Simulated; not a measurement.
# Pr2Sb4, r2SCAN: a self-consistent calculation at fixed positions

Program: an electronic-structure code (development build), plane waves with its own PAW datasets. The cell is a known structure type with other elements put in, at an estimated volume. It was generated, and needn't be a real material.

## Input

Lengths are in Å, energies in eV and positions fractional. Keys for the starting density, mixing and convergence are left out.

```yaml
crystal:
  lattice:
    - [6.580213, 0.0, 0.0]
    - [0.0, 7.504118, 0.0]
    - [0.0, 0.0, 3.571492]
  atoms:
    - { symbol: Pr, position: [0.0, 0.0, 0.0] }
    - { symbol: Pr, position: [0.5, 0.5, 0.5] }
    - { symbol: Sb, position: [0.1764, 0.3638, 0.0] }
    - { symbol: Sb, position: [0.8236, 0.6362, 0.0] }
    - { symbol: Sb, position: [0.6764, 0.1362, 0.5] }
    - { symbol: Sb, position: [0.3236, 0.8638, 0.5] }
kpoints:
  mp_grid: { grid: [3, 3, 5], shift: [0.5, 0.0, 0.5] }
magnetization:
  spin_polarized: false
scf:
  occupations: { method: fermi_dirac }
  lower_state_search: standard
hamiltonian:
  pseudopotentials: { kind: paw }
  xc: r2scan
basis:
  ecutwfc: 500
```

## Result

- Free energy: -39892.3424 eV per cell, -6648.7237 eV per atom (its zero depends on the PAW datasets)
- Energy extrapolated to zero smearing: -39892.0334 eV per cell
- Valence electrons: 86
- k-points at the start of the run: 12
- Spin: not polarised

Electrons near each atom are the smooth valence density's integral over a sphere (radii in Å: Pr 1.40, Sb 1.40). The spheres may overlap, only waves up to 11 Å⁻¹ are summed, and the values aren't ionic charges.

| Atom | Electrons |
|---|---|
| Pr 1 | 10.60 |
| Pr 2 | 10.60 |
| Sb 3 | 13.21 |
| Sb 4 | 13.21 |
| Sb 5 | 13.21 |
| Sb 6 | 13.21 |

Long-wave Fourier components of the smooth valence density, as its integral over the cell times exp(-iG·r), in electrons:

| h k l | d, Å | Re | Im |
|---|---|---|---|
| 1 1 0 | 4.947 | 4.23 | 0.00 |
| 1 -1 0 | 4.947 | 4.23 | 0.00 |
| 0 2 0 | 3.752 | 8.71 | 0.00 |
| 2 0 0 | 3.290 | -10.6 | 0.00 |
| 1 2 0 | 3.259 | 33.7 | 0.00 |
| 1 -2 0 | 3.259 | -33.7 | 0.00 |
| 0 1 1 | 3.225 | -12.4 | 0.00 |
| 0 1 -1 | 3.225 | -12.4 | 0.00 |
| 1 0 1 | 3.139 | 28.2 | 0.00 |
| 1 0 -1 | 3.139 | 28.2 | 0.00 |
| 2 1 0 | 3.013 | -21.5 | 0.00 |
| 2 -1 0 | 3.013 | 21.5 | 0.00 |
| 1 1 1 | 2.896 | -23.3 | 0.00 |
| 1 1 -1 | 2.896 | -23.3 | 0.00 |

This state isn't known to be the ground state.
